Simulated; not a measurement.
# PO2H2, PBE0: a self-consistent calculation at fixed positions

Program: an electronic-structure code (development build), plane waves with its own PAW datasets. The system is an isolated atom, molecule or cluster in a periodic box.

## Input

Lengths are in Å, energies in eV and positions fractional. Keys for the starting density, mixing and convergence are left out.

```yaml
crystal:
  lattice:
    - [13.648326, 0.0, 0.0]
    - [0.0, 12.587123, 0.0]
    - [0.0, 0.0, 13.982989]
  atoms:
    - { symbol: P, position: [0.418205276, 0.539379011, 0.490186756] }
    - { symbol: O, position: [0.50850141, 0.546536385, 0.40819614] }
    - { symbol: H, position: [0.581794724, 0.511834453, 0.433985224] }
    - { symbol: O, position: [0.458685038, 0.471440571, 0.59180386] }
    - { symbol: H, position: [0.531368623, 0.453463615, 0.587343959] }
kpoints:
  mp_grid: { grid: [1, 1, 1], shift: [0, 0, 0] }
magnetization:
  spin_polarized: false
scf:
  occupations: { method: fermi_dirac }
hamiltonian:
  pseudopotentials: { kind: paw }
  xc: pbe0
total_charge: 1
basis:
  ecutwfc: 420
```

## Result

- Free energy: -1914.3160 eV per cell, -382.8632 eV per atom (its zero depends on the PAW datasets)
- Valence electrons: 18
- k-points at the start of the run: 1
- Spin: not polarised

Electrons near each atom are the smooth valence density's integral over a sphere (radii in Å: P 1.39, O 0.95, H 0.66). The spheres may overlap, only waves up to 11 Å⁻¹ are summed, and the values aren't ionic charges.

| Atom | Electrons |
|---|---|
| P 1 | 5.02 |
| O 2 | 5.70 |
| H 3 | 0.65 |
| O 4 | 5.76 |
| H 5 | 0.90 |

Long-wave Fourier components of the smooth valence density, as its integral over the cell times exp(-iG·r), in electrons:

| h k l | d, Å | Re | Im |
|---|---|---|---|
| 0 0 1 | 13.983 | -15.4 | -0.15 |
| 1 0 0 | 13.648 | -16.8 | -2.80 |
| 0 1 0 | 12.587 | -17.0 | 1.51 |
| 1 0 1 | 9.767 | 15.3 | 2.73 |
| 1 0 -1 | 9.767 | 13.3 | 2.35 |
| 0 1 1 | 9.355 | 16.3 | -1.32 |
| 0 1 -1 | 9.355 | 12.8 | -1.42 |
| 1 1 0 | 9.253 | 15.9 | 1.27 |
| 1 -1 0 | 9.253 | 15.7 | 3.98 |
| 1 1 1 | 7.716 | -16.2 | -1.36 |
| 1 1 -1 | 7.716 | -11.1 | -0.95 |
| 1 -1 1 | 7.716 | -12.7 | -3.58 |
| 1 -1 -1 | 7.716 | -14.1 | -3.60 |
| 0 0 2 | 6.992 | 8.90 | 0.30 |

This state isn't known to be the ground state.
